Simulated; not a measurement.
# Mn2Sb2Zn, a composed functional: a self-consistent calculation at fixed positions

Program: an electronic-structure code (development build), plane waves with its own PAW datasets. The cell is a known structure type with other elements put in, at an estimated volume. It was generated, and needn't be a real material.

## Input

Lengths are in Å, energies in eV and positions fractional. Keys for the starting density, mixing and convergence are left out.

```yaml
crystal:
  lattice:
    - [4.379169, 0.0, 0.0]
    - [-2.189584, 3.792473, 0.0]
    - [0.0, 0.0, 7.021199]
  atoms:
    - { symbol: Mn, position: [0.3333, 0.6667, 0.36944] }
    - { symbol: Mn, position: [0.6667, 0.3333, 0.63056] }
    - { symbol: Sb, position: [0.3333, 0.6667, 0.76793] }
    - { symbol: Sb, position: [0.6667, 0.3333, 0.23207] }
    - { symbol: Zn, position: [0.0, 0.0, 0.0] }
kpoints:
  mp_grid: { grid: [5, 5, 3], shift: [0.0, 0.0, 0.5] }
magnetization:
  spin_polarized: false
scf:
  occupations: { method: fermi_dirac }
  lower_state_search: "off"
hamiltonian:
  pseudopotentials: { kind: paw }
  xc: { exchange: r2scan, correlation: pbe }
basis:
  ecutwfc: 500
```

## Result

- Free energy: -24123.8460 eV per cell, -4824.7692 eV per atom (its zero depends on the PAW datasets)
- Energy extrapolated to zero smearing: -24123.6923 eV per cell
- Valence electrons: 72
- k-points at the start of the run: 24
- Spin: not polarised

Electrons near each atom are the smooth valence density's integral over a sphere (radii in Å: Mn 1.40, Sb 1.40, Zn 1.40). The spheres may overlap, only waves up to 11 Å⁻¹ are summed, and the values aren't ionic charges.

| Atom | Electrons |
|---|---|
| Mn 1 | 14.15 |
| Mn 2 | 14.15 |
| Sb 3 | 13.14 |
| Sb 4 | 13.14 |
| Zn 5 | 10.89 |

Long-wave Fourier components of the smooth valence density, as its integral over the cell times exp(-iG·r), in electrons:

| h k l | d, Å | Re | Im |
|---|---|---|---|
| 0 0 1 | 7.021 | -4.93 | 0.00 |
| 0 1 0 | 3.792 | -12.8 | 0.00 |
| 1 0 0 | 3.792 | -12.8 | 0.00 |
| 1 -1 0 | 3.792 | -12.9 | 0.00 |
| 0 0 2 | 3.511 | -12.0 | 0.00 |
| 0 1 1 | 3.337 | 12.7 | 0.00 |
| 0 1 -1 | 3.337 | 17.9 | 0.00 |
| 1 0 1 | 3.337 | 17.9 | 0.00 |
| 1 0 -1 | 3.337 | 12.7 | 0.00 |
| 1 -1 1 | 3.337 | 12.7 | 0.00 |
| 1 -1 -1 | 3.337 | 17.9 | 0.00 |
| 0 1 2 | 2.576 | -3.23 | 0.00 |
| 0 1 -2 | 2.576 | 34.9 | 0.00 |
| 1 0 2 | 2.576 | 34.9 | 0.00 |

This state isn't known to be the ground state.
